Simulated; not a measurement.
# Ho2H4, r2SCAN: a self-consistent calculation at fixed positions

Program: an electronic-structure code (development build), plane waves with its own PAW datasets. The cell is strained, with displaced atoms. It was generated, and needn't be a real material. It carries a charge of +1 e.

## Input

Lengths are in Å, energies in eV and positions fractional. Keys for the starting density, mixing and convergence are left out.

```yaml
crystal:
  lattice:
    - [-2.749294, 5.34643, 2.575791]
    - [2.566845, -0.074076, 2.541493]
    - [2.587653, 2.639836, -0.094883]
  atoms:
    - { symbol: Ho, position: [0.999961, 0.991248, 0.992135] }
    - { symbol: Ho, position: [0.488783, 0.480927, 0.012779] }
    - { symbol: H, position: [0.108925, 0.346174, 0.235348] }
    - { symbol: H, position: [0.610548, 0.860345, 0.247891] }
    - { symbol: H, position: [0.371784, 0.111857, 0.736843] }
    - { symbol: H, position: [0.854265, 0.609259, 0.770329] }
kpoints:
  mp_grid: { grid: [3, 6, 6], shift: [0.5, 0.5, 0.5] }
magnetization:
  spin_polarized: false
scf:
  occupations: { method: cold, width: 0.1358 }
hamiltonian:
  pseudopotentials: { kind: paw }
  xc: r2scan
total_charge: 1
basis:
  ecutwfc: 500
```

## Result

- Free energy: -22734.3636 eV per cell, -3789.0606 eV per atom (its zero depends on the PAW datasets)
- Energy extrapolated to zero smearing: -22734.2937 eV per cell
- Valence electrons: 45
- k-points at the start of the run: 54
- Spin: not polarised

Electrons near each atom are the smooth valence density's integral over a sphere (radii in Å: Ho 1.40, H 0.66). The spheres may overlap, only waves up to 11 Å⁻¹ are summed, and the values aren't ionic charges.

| Atom | Electrons |
|---|---|
| Ho 1 | 18.72 |
| Ho 2 | 18.73 |
| H 3 | 0.70 |
| H 4 | 0.69 |
| H 5 | 0.69 |
| H 6 | 0.68 |

Long-wave Fourier components of the smooth valence density, as the integral over the cell of the density times exp(-iG·r), in electrons:

| h k l | d, Å | Re | Im |
|---|---|---|---|
| 1 0 0 | 6.156 | -0.03 | -1.21 |
| 1 0 1 | 3.225 | 0.10 | 0.86 |
| 0 1 0 | 3.136 | 0.13 | -0.96 |
| 0 1 1 | 3.095 | -0.27 | 0.89 |
| 0 0 1 | 3.085 | 27.7 | -0.43 |
| 2 0 0 | 3.078 | 27.5 | 1.96 |
| 1 -1 0 | 3.049 | 27.4 | -1.42 |
| 1 1 1 | 2.938 | 26.3 | 2.83 |
| 2 0 1 | 2.673 | 21.9 | 0.82 |
| 1 -1 -1 | 2.620 | 21.5 | -0.77 |
| 1 1 0 | 2.595 | 21.2 | 2.40 |
| 2 -1 0 | 2.453 | 0.12 | -0.83 |
| 1 0 -1 | 2.448 | 0.30 | -2.20 |
| 2 1 1 | 2.356 | 0.03 | -0.79 |

This state isn't known to be the ground state. Spin polarisation was switched off, and a magnetic state may lie much lower.
